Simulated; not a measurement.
# Tl2Ho2, PBE: a self-consistent calculation at fixed positions

Program: an electronic-structure code (development build), plane waves with its own PAW datasets. The cell is disordered. It was generated, and needn't be a real material.

## Input

Lengths are in Å, energies in eV and positions fractional. Keys for the starting density, mixing and convergence are left out.

```yaml
crystal:
  lattice:
    - [4.47681, 0.451318, -0.507669]
    - [-1.447139, 4.894247, -0.091069]
    - [-0.102923, -0.044858, 4.962331]
  atoms:
    - { symbol: Tl, position: [0.876678, 0.558304, 0.869859] }
    - { symbol: Tl, position: [0.373279, 0.949485, 0.807543] }
    - { symbol: Ho, position: [0.466169, 0.595433, 0.345323] }
    - { symbol: Ho, position: [0.959304, 0.078804, 0.199773] }
kpoints:
  mp_grid: { grid: [4, 4, 4], shift: [0.0, 0.0, 0.5] }
magnetization:
  spin_polarized: false
scf:
  occupations: { method: fermi_dirac }
  lower_state_search: "off"
hamiltonian:
  pseudopotentials: { kind: paw }
  xc: pbe
basis:
  ecutwfc: 420
```

## Result

- Free energy: -45522.2683 eV per cell, -11380.5671 eV per atom (its zero depends on the PAW datasets)
- Energy extrapolated to zero smearing: -45521.6048 eV per cell
- Valence electrons: 68
- k-points at the start of the run: 32
- Spin: not polarised

Electrons near each atom are the smooth valence density's integral over a sphere (radii in Å: Tl 1.40, Ho 1.40). The spheres may overlap, only waves up to 11 Å⁻¹ are summed, and the values aren't ionic charges.

| Atom | Electrons |
|---|---|
| Tl 1 | 11.48 |
| Tl 2 | 11.46 |
| Ho 3 | 19.02 |
| Ho 4 | 19.05 |

Long-wave Fourier components of the smooth valence density, as its integral over the cell times exp(-iG·r), in electrons:

| h k l | d, Å | Re | Im |
|---|---|---|---|
| 0 1 0 | 5.013 | 1.14 | 8.37 |
| 0 0 1 | 4.914 | 6.07 | -14.0 |
| 1 0 0 | 4.408 | -0.04 | 0.57 |
| 1 -1 0 | 3.668 | 10.7 | 10.0 |
| 0 1 -1 | 3.593 | 13.0 | -3.52 |
| 1 0 -1 | 3.536 | 12.5 | 7.56 |
| 0 1 1 | 3.431 | 4.42 | -4.75 |
| 1 0 1 | 3.075 | 15.5 | 1.83 |
| 1 -1 -1 | 3.063 | -31.2 | 17.1 |
| 1 1 0 | 3.040 | 16.4 | -17.5 |
| 1 -1 1 | 2.830 | 17.4 | -31.3 |
| 1 1 -1 | 2.742 | -7.83 | 26.3 |
| 0 2 0 | 2.507 | 19.4 | -21.4 |
| 0 0 2 | 2.457 | -18.0 | 12.6 |

This state isn't known to be the ground state.
